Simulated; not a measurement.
# O7Zn2V2, a composed functional: a self-consistent calculation at fixed positions

Program: an electronic-structure code (development build), plane waves with its own PAW datasets. The cell is strained, with displaced atoms. It was generated, and needn't be a real material.

## Input

Lengths are in Å, energies in eV and positions fractional. Keys for the starting density, mixing and convergence are left out.

```yaml
crystal:
  lattice:
    - [3.54405444, 4.27496574, -0.00717009]
    - [3.4671361, -4.2117825, 0.01070016]
    - [1.59335979, 0.02450004, -4.80953786]
  atoms:
    - { symbol: O, position: [0.40617434, 0.40686157, 0.79167943] }
    - { symbol: O, position: [0.57985499, 0.6059953, 0.22326999] }
    - { symbol: O, position: [0.35434695, 0.05846264, 0.2918631] }
    - { symbol: O, position: [0.93413633, 0.63724036, 0.71541147] }
    - { symbol: O, position: [0.61812654, 0.92798441, 0.71001847] }
    - { symbol: O, position: [0.06992874, 0.3600116, 0.28801436] }
    - { symbol: Zn, position: [0.32112018, 0.6982387, 0.49256841] }
    - { symbol: Zn, position: [0.68732952, 0.31715321, 0.51089085] }
    - { symbol: V, position: [0.20408729, 0.20281738, 0.10157116] }
    - { symbol: V, position: [0.79297192, 0.79756088, 0.8964226] }
    - { symbol: O, position: [0.00301525, 0.01035791, 0.98534688] }
kpoints:
  mp_grid: { grid: [4, 4, 4], shift: [0.0, 0.0, 0.5] }
magnetization:
  spin_polarized: false
scf:
  occupations: { method: fermi_dirac }
  lower_state_search: "off"
hamiltonian:
  pseudopotentials: { kind: paw }
  xc: { exchange: r2scan, correlation: pbe }
basis:
  ecutwfc: 500
```

## Result

- Free energy: -16468.4708 eV per cell, -1497.1337 eV per atom (its zero depends on the PAW datasets)
- Energy extrapolated to zero smearing: -16468.4708 eV per cell
- Valence electrons: 92
- k-points at the start of the run: 32
- Spin: not polarised

Electrons near each atom are the smooth valence density's integral over a sphere (radii in Å: O 0.95, Zn 1.40, V 1.40). The spheres may overlap, only waves up to 11 Å⁻¹ are summed, and the values aren't ionic charges.

| Atom | Electrons |
|---|---|
| O 1 | 5.76 |
| O 2 | 5.74 |
| O 3 | 5.89 |
| O 4 | 5.87 |
| O 5 | 5.80 |
| O 6 | 5.89 |
| Zn 7 | 11.29 |
| Zn 8 | 11.05 |
| V 9 | 15.91 |
| V 10 | 15.33 |
| O 11 | 5.98 |

Long-wave Fourier components of the smooth valence density, as the integral over the cell of the density times exp(-iG·r), in electrons:

| h k l | d, Å | Re | Im |
|---|---|---|---|
| 1 0 0 | 5.278 | -3.94 | -1.06 |
| 0 1 0 | 5.197 | -1.72 | 0.72 |
| 0 0 1 | 4.810 | -0.92 | 0.74 |
| 1 -1 0 | 4.243 | 15.8 | 0.98 |
| 1 0 1 | 4.106 | -3.55 | -0.31 |
| 0 1 1 | 4.054 | -1.96 | -0.96 |
| 1 1 0 | 3.328 | -5.99 | -2.93 |
| 1 1 1 | 3.257 | -41.1 | 1.48 |
| 1 -1 1 | 3.189 | 34.9 | 0.52 |
| 1 0 -1 | 3.179 | 29.6 | -0.44 |
| 1 -1 -1 | 3.175 | 31.9 | 0.93 |
| 0 1 -1 | 3.168 | 26.3 | -0.85 |
| 2 0 0 | 2.639 | -10.4 | 0.23 |
| 2 -1 0 | 2.618 | 12.6 | -1.35 |

This state isn't known to be the ground state.
